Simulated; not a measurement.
# Ba2Zn2F8, PBE: a self-consistent calculation at fixed positions

Program: an electronic-structure code (development build), plane waves with its own PAW datasets. The cell is strained, with displaced atoms. It was generated, and needn't be a real material.

## Input

Lengths are in Å, energies in eV and positions fractional. Keys for the starting density, mixing and convergence are left out.

```yaml
crystal:
  lattice:
    - [4.254982, 0.000838, 0.00413]
    - [2.126038, -7.364822, 0.003882]
    - [-0.005749, 0.001459, -5.911506]
  atoms:
    - { symbol: Ba, position: [0.875465, 0.29479, 0.540806] }
    - { symbol: Ba, position: [0.141726, 0.708508, 0.027852] }
    - { symbol: Zn, position: [0.405014, 0.169159, 0.001231] }
    - { symbol: Zn, position: [0.592175, 0.832099, 0.502432] }
    - { symbol: F, position: [0.28289, 0.407892, 0.814717] }
    - { symbol: F, position: [0.7236, 0.601327, 0.30599] }
    - { symbol: F, position: [0.310371, 0.338768, 0.283194] }
    - { symbol: F, position: [0.664886, 0.670945, 0.779848] }
    - { symbol: F, position: [0.474947, 0.061484, 0.674313] }
    - { symbol: F, position: [0.527389, 0.945257, 0.191625] }
    - { symbol: F, position: [0.934474, 0.153234, 0.996318] }
    - { symbol: F, position: [0.080894, 0.839472, 0.498693] }
kpoints:
  mp_grid: { grid: [5, 3, 3], shift: [0.0, 0.0, 0.5] }
magnetization:
  spin_polarized: false
scf:
  occupations: { method: fermi_dirac }
  lower_state_search: "off"
hamiltonian:
  pseudopotentials: { kind: paw }
  xc: pbe
basis:
  ecutwfc: 420
```

## Result

- Free energy: -25018.8789 eV per cell, -2084.9066 eV per atom (its zero depends on the PAW datasets)
- Energy extrapolated to zero smearing: -25018.8789 eV per cell
- Valence electrons: 100
- k-points at the start of the run: 23
- Spin: not polarised

Electrons near each atom are the smooth valence density's integral over a sphere (radii in Å: Ba 1.40, Zn 1.40, F 0.96). The spheres may overlap, only waves up to 11 Å⁻¹ are summed, and the values aren't ionic charges.

| Atom | Electrons |
|---|---|
| Ba 1 | 7.33 |
| Ba 2 | 7.35 |
| Zn 3 | 11.38 |
| Zn 4 | 11.52 |
| F 5 | 6.71 |
| F 6 | 6.71 |
| F 7 | 6.71 |
| F 8 | 6.72 |
| F 9 | 6.72 |
| F 10 | 6.73 |
| F 11 | 6.69 |
| F 12 | 6.69 |

Long-wave Fourier components of the smooth valence density, as its integral over the cell times exp(-iG·r), in electrons:

| h k l | d, Å | Re | Im |
|---|---|---|---|
| 0 1 0 | 7.365 | 8.61 | 0.46 |
| 0 0 1 | 5.912 | -0.36 | 0.32 |
| 0 1 -1 | 4.611 | -3.05 | -15.2 |
| 0 1 1 | 4.609 | 2.03 | -15.5 |
| 1 0 0 | 4.088 | -17.6 | -1.36 |
| 1 1 0 | 4.087 | -24.7 | -0.45 |
| 0 2 0 | 3.683 | -15.2 | -0.23 |
| 1 0 -1 | 3.365 | -0.26 | -11.6 |
| 1 1 -1 | 3.365 | 1.81 | 8.67 |
| 1 0 1 | 3.360 | 1.05 | -12.5 |
| 1 1 1 | 3.359 | 0.30 | 11.4 |
| 1 -1 0 | 3.216 | 5.49 | 1.37 |
| 1 2 0 | 3.215 | 4.16 | 0.47 |
| 0 2 -1 | 3.126 | -5.62 | -22.8 |

This state isn't known to be the ground state.
